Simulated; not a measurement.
# F3NdMn, a composed functional: a self-consistent calculation at fixed positions

Program: an electronic-structure code (development build), plane waves with its own PAW datasets. The cell is a known structure type with other elements put in, at an estimated volume. It was generated, and needn't be a real material.

## Input

Lengths are in Å, energies in eV and positions fractional. Keys for the starting density, mixing and convergence are left out.

```yaml
crystal:
  lattice:
    - [4.07242622, 0.0, 0.0]
    - [0.0, 4.07242622, 0.0]
    - [0.0, 0.0, 4.07242622]
  atoms:
    - { symbol: F, position: [0.5, 0.0, 0.0] }
    - { symbol: F, position: [0.0, 0.5, 0.0] }
    - { symbol: F, position: [0.0, 0.0, 0.5] }
    - { symbol: Nd, position: [0.5, 0.5, 0.5] }
    - { symbol: Mn, position: [0.0, 0.0, 0.0] }
kpoints:
  mp_grid: { grid: [5, 5, 5], shift: [0.0, 0.0, 0.0] }
magnetization:
  spin_polarized: false
scf:
  occupations: { method: fermi_dirac }
  lower_state_search: standard
hamiltonian:
  pseudopotentials: { kind: paw }
  xc: { exchange: r2scan, correlation: pbe }
basis:
  ecutwfc: 500
```

## Result

- Free energy: -13676.0024 eV per cell, -2735.2005 eV per atom (its zero depends on the PAW datasets)
- Energy extrapolated to zero smearing: -13675.8016 eV per cell
- Valence electrons: 50
- k-points at the start of the run: 63 (the crystal's symmetry wasn't imposed)
- Spin: not polarised

Electrons near each atom are the smooth valence density's integral over a sphere (radii in Å: F 0.96, Nd 1.40, Mn 1.40). The spheres may overlap, only waves up to 11 Å⁻¹ are summed, and the values aren't ionic charges.

| Atom | Electrons |
|---|---|
| F 1 | 6.77 |
| F 2 | 6.77 |
| F 3 | 6.77 |
| Nd 4 | 11.53 |
| Mn 5 | 14.93 |

Long-wave Fourier components of the smooth valence density, as its integral over the cell times exp(-iG·r), in electrons:

| h k l | d, Å | Re | Im |
|---|---|---|---|
| 0 0 1 | 4.072 | 9.38 | 0.00 |
| 0 1 0 | 4.072 | 9.38 | 0.00 |
| 1 0 0 | 4.072 | 9.38 | 0.00 |
| 0 1 1 | 2.880 | 11.3 | 0.00 |
| 0 1 -1 | 2.880 | 11.3 | 0.00 |
| 1 0 1 | 2.880 | 11.3 | 0.00 |
| 1 0 -1 | 2.880 | 11.3 | 0.00 |
| 1 1 0 | 2.880 | 11.3 | 0.00 |
| 1 -1 0 | 2.880 | 11.3 | 0.00 |
| 1 1 1 | 2.351 | -9.82 | 0.00 |
| 1 1 -1 | 2.351 | -9.81 | 0.00 |
| 1 -1 1 | 2.351 | -9.81 | 0.00 |
| 1 -1 -1 | 2.351 | -9.81 | 0.00 |
| 0 0 2 | 2.036 | 23.5 | 0.00 |

This state isn't known to be the ground state.
